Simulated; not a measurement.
# Tl5Ni2O2, PBE: a self-consistent calculation at fixed positions

Program: an electronic-structure code (development build), plane waves with its own PAW datasets. The cell is a crystal's, with a point defect. It was generated, and needn't be a real material.

## Input

Lengths are in Å, energies in eV and positions fractional. Keys for the starting density, mixing and convergence are left out.

```yaml
crystal:
  lattice:
    - [3.199484, 5.669698, 0.130079]
    - [-3.283936, 5.718456, 0.091873]
    - [0.034, 0.114036, 5.761688]
  atoms:
    - { symbol: Tl, position: [0.16806, 0.164678, 0.252771] }
    - { symbol: Tl, position: [0.842959, 0.316422, 0.750242] }
    - { symbol: Tl, position: [0.8318, 0.84496, 0.748322] }
    - { symbol: Tl, position: [0.148794, 0.691635, 0.254777] }
    - { symbol: Tl, position: [0.320278, 0.845147, 0.742341] }
    - { symbol: Ni, position: [0.655673, 0.666757, 0.243792] }
    - { symbol: Ni, position: [0.315734, 0.341802, 0.740792] }
    - { symbol: O, position: [0.999069, 0.005235, 0.009257] }
    - { symbol: O, position: [0.000724, 0.99655, 0.501954] }
kpoints:
  mp_grid: { grid: [3, 3, 3], shift: [0.5, 0.0, 0.5] }
magnetization:
  spin_polarized: false
scf:
  occupations: { method: fermi_dirac }
  lower_state_search: "off"
hamiltonian:
  pseudopotentials: { kind: paw }
  xc: pbe
basis:
  ecutwfc: 420
```

## Result

- Free energy: -70026.6648 eV per cell, -7780.7405 eV per atom (its zero depends on the PAW datasets)
- Energy extrapolated to zero smearing: -70026.4797 eV per cell
- Valence electrons: 113
- k-points at the start of the run: 14
- Spin: not polarised

Electrons near each atom are the smooth valence density's integral over a sphere (radii in Å: Tl 1.40, Ni 1.38, O 0.95). The spheres may overlap, only waves up to 11 Å⁻¹ are summed, and the values aren't ionic charges.

| Atom | Electrons |
|---|---|
| Tl 1 | 11.24 |
| Tl 2 | 11.28 |
| Tl 3 | 11.27 |
| Tl 4 | 11.29 |
| Tl 5 | 11.30 |
| Ni 6 | 16.96 |
| Ni 7 | 16.98 |
| O 8 | 5.60 |
| O 9 | 5.64 |

Long-wave Fourier components of the smooth valence density, as its integral over the cell times exp(-iG·r), in electrons:

| h k l | d, Å | Re | Im |
|---|---|---|---|
| 0 0 1 | 5.758 | -1.42 | 10.3 |
| 1 1 0 | 5.690 | 1.61 | -9.92 |
| 0 1 0 | 5.670 | 3.09 | 9.01 |
| 1 0 0 | 5.596 | 13.2 | -10.6 |
| 1 1 1 | 4.130 | -19.4 | 1.78 |
| 1 0 1 | 4.074 | 4.34 | -0.02 |
| 0 1 1 | 4.058 | 19.8 | 4.50 |
| 0 1 -1 | 4.022 | -19.9 | -3.63 |
| 1 1 -1 | 3.970 | 19.2 | -4.26 |
| 1 0 -1 | 3.954 | -4.67 | 4.00 |
| 1 2 0 | 3.296 | 15.4 | 1.67 |
| 2 1 0 | 3.252 | 29.8 | 4.58 |
| 1 -1 0 | 3.241 | 30.2 | 2.05 |
| 1 2 1 | 2.896 | 2.33 | 5.95 |

This state isn't known to be the ground state.
